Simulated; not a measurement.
# ZrF4K2, PBE: a self-consistent calculation at fixed positions

Program: an electronic-structure code (development build), plane waves with its own PAW datasets. The cell is a crystal's, with a point defect. It was generated, and needn't be a real material.

## Input

Lengths are in Å, energies in eV and positions fractional. Keys for the starting density, mixing and convergence are left out.

```yaml
crystal:
  lattice:
    - [0.030052, 3.959275, 0.057894]
    - [4.077416, 0.030052, -0.064601]
    - [2.159166, 1.900178, -6.727256]
  atoms:
    - { symbol: Zr, position: [0.990086, 0.016254, 0.026693] }
    - { symbol: F, position: [0.163306, 0.156354, 0.689853] }
    - { symbol: F, position: [0.792013, 0.867427, 0.329648] }
    - { symbol: K, position: [0.351747, 0.301072, 0.307325] }
    - { symbol: K, position: [0.637167, 0.616754, 0.718943] }
    - { symbol: F, position: [0.042431, 0.507855, 0.986249] }
    - { symbol: F, position: [0.528473, 0.947467, 0.002884] }
kpoints:
  mp_grid: { grid: [5, 5, 3], shift: [0.5, 0.0, 0.0] }
magnetization:
  spin_polarized: false
scf:
  occupations: { method: fermi_dirac }
  lower_state_search: "off"
hamiltonian:
  pseudopotentials: { kind: paw }
  xc: pbe
basis:
  ecutwfc: 420
```

## Result

- Free energy: -10497.8893 eV per cell, -1499.6985 eV per atom (its zero depends on the PAW datasets)
- Energy extrapolated to zero smearing: -10497.7956 eV per cell
- Valence electrons: 58
- k-points at the start of the run: 38
- Spin: not polarised

Electrons near each atom are the smooth valence density's integral over a sphere (radii in Å: Zr 1.40, F 0.96, K 1.40). The spheres may overlap, only waves up to 11 Å⁻¹ are summed, and the values aren't ionic charges.

| Atom | Electrons |
|---|---|
| Zr 1 | 10.89 |
| F 2 | 6.70 |
| F 3 | 6.74 |
| K 4 | 7.93 |
| K 5 | 7.90 |
| F 6 | 6.82 |
| F 7 | 6.84 |

Long-wave Fourier components of the smooth valence density, as its integral over the cell times exp(-iG·r), in electrons:

| h k l | d, Å | Re | Im |
|---|---|---|---|
| 0 0 1 | 6.719 | 13.3 | -0.52 |
| 0 1 1 | 3.935 | 4.75 | -2.56 |
| 0 1 0 | 3.866 | 8.31 | -0.81 |
| 1 0 0 | 3.827 | 4.65 | 0.30 |
| 1 0 1 | 3.767 | 8.49 | 0.29 |
| 0 0 2 | 3.360 | 1.06 | 0.99 |
| 0 1 2 | 3.063 | 3.78 | 1.31 |
| 1 0 -1 | 3.010 | 4.19 | -0.74 |
| 0 1 -1 | 2.968 | 3.91 | 6.32 |
| 1 0 2 | 2.924 | 4.41 | -2.30 |
| 1 1 1 | 2.862 | 15.4 | 1.37 |
| 1 -1 0 | 2.817 | 15.0 | 4.75 |
| 1 -1 -1 | 2.639 | -12.4 | 4.02 |
| 1 1 2 | 2.634 | -11.1 | -1.81 |

This state isn't known to be the ground state.
